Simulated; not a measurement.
# InTbAu4Ca2Bi2, PBE: a self-consistent calculation at fixed positions

Program: an electronic-structure code (development build), plane waves with its own PAW datasets. The cell is a stack of two films. It was generated, and needn't be a real material.

## Input

Lengths are in Å, energies in eV and positions fractional. Keys for the starting density, mixing and convergence are left out.

```yaml
crystal:
  lattice:
    - [4.914988, -0.019953, -0.051413]
    - [2.474774, -4.203843, -0.000118]
    - [-0.130838, -0.075193, 12.446598]
  atoms:
    - { symbol: In, position: [0.541313, 0.68627, 0.037412] }
    - { symbol: Tb, position: [0.252803, 0.315908, 0.182732] }
    - { symbol: Au, position: [0.827802, 0.969991, 0.114016] }
    - { symbol: Au, position: [0.541013, 0.639889, 0.297012] }
    - { symbol: Ca, position: [0.623114, 0.750836, 0.601087] }
    - { symbol: Ca, position: [0.326819, 0.456201, 0.908555] }
    - { symbol: Au, position: [0.009683, 0.098257, 0.511364] }
    - { symbol: Au, position: [0.658509, 0.749845, 0.821893] }
    - { symbol: Bi, position: [0.295734, 0.445481, 0.413677] }
    - { symbol: Bi, position: [0.006412, 0.056786, 0.733087] }
kpoints:
  mp_grid: { grid: [4, 4, 2], shift: [0.0, 0.5, 0.5] }
magnetization:
  spin_polarized: false
scf:
  occupations: { method: fermi_dirac }
  lower_state_search: "off"
hamiltonian:
  pseudopotentials: { kind: paw }
  xc: pbe
basis:
  ecutwfc: 420
```

## Result

- Free energy: -96562.6413 eV per cell, -9656.2641 eV per atom (its zero depends on the PAW datasets)
- Energy extrapolated to zero smearing: -96562.1811 eV per cell
- Valence electrons: 158
- k-points at the start of the run: 16
- Spin: not polarised

Electrons near each atom are the smooth valence density's integral over a sphere (radii in Å: In 1.40, Tb 1.40, Au 1.40, Ca 1.40, Bi 1.40). The spheres may overlap, only waves up to 11 Å⁻¹ are summed, and the values aren't ionic charges.

| Atom | Electrons |
|---|---|
| In 1 | 11.68 |
| Tb 2 | 17.01 |
| Au 3 | 17.95 |
| Au 4 | 17.97 |
| Ca 5 | 8.54 |
| Ca 6 | 8.62 |
| Au 7 | 17.86 |
| Au 8 | 17.93 |
| Bi 9 | 13.06 |
| Bi 10 | 12.93 |

Long-wave Fourier components of the smooth valence density, as its integral over the cell times exp(-iG·r), in electrons:

| h k l | d, Å | Re | Im |
|---|---|---|---|
| 0 0 1 | 12.444 | 4.38 | -13.8 |
| 0 0 2 | 6.222 | -6.95 | -5.72 |
| 1 1 0 | 4.255 | 3.76 | -11.7 |
| 1 0 0 | 4.224 | -11.0 | 4.51 |
| 0 1 0 | 4.194 | 0.72 | 14.0 |
| 0 0 3 | 4.148 | -26.5 | -11.7 |
| 1 1 -1 | 4.041 | -30.4 | 14.3 |
| 1 0 -1 | 4.030 | 0.47 | -1.46 |
| 1 1 1 | 4.012 | 1.67 | 14.6 |
| 0 1 1 | 3.989 | -13.5 | 29.8 |
| 1 0 1 | 3.971 | -30.0 | 22.8 |
| 0 1 -1 | 3.959 | 8.26 | -4.39 |
| 1 0 -2 | 3.535 | -0.15 | 16.5 |
| 1 1 -2 | 3.532 | 7.54 | 5.30 |

This state isn't known to be the ground state.
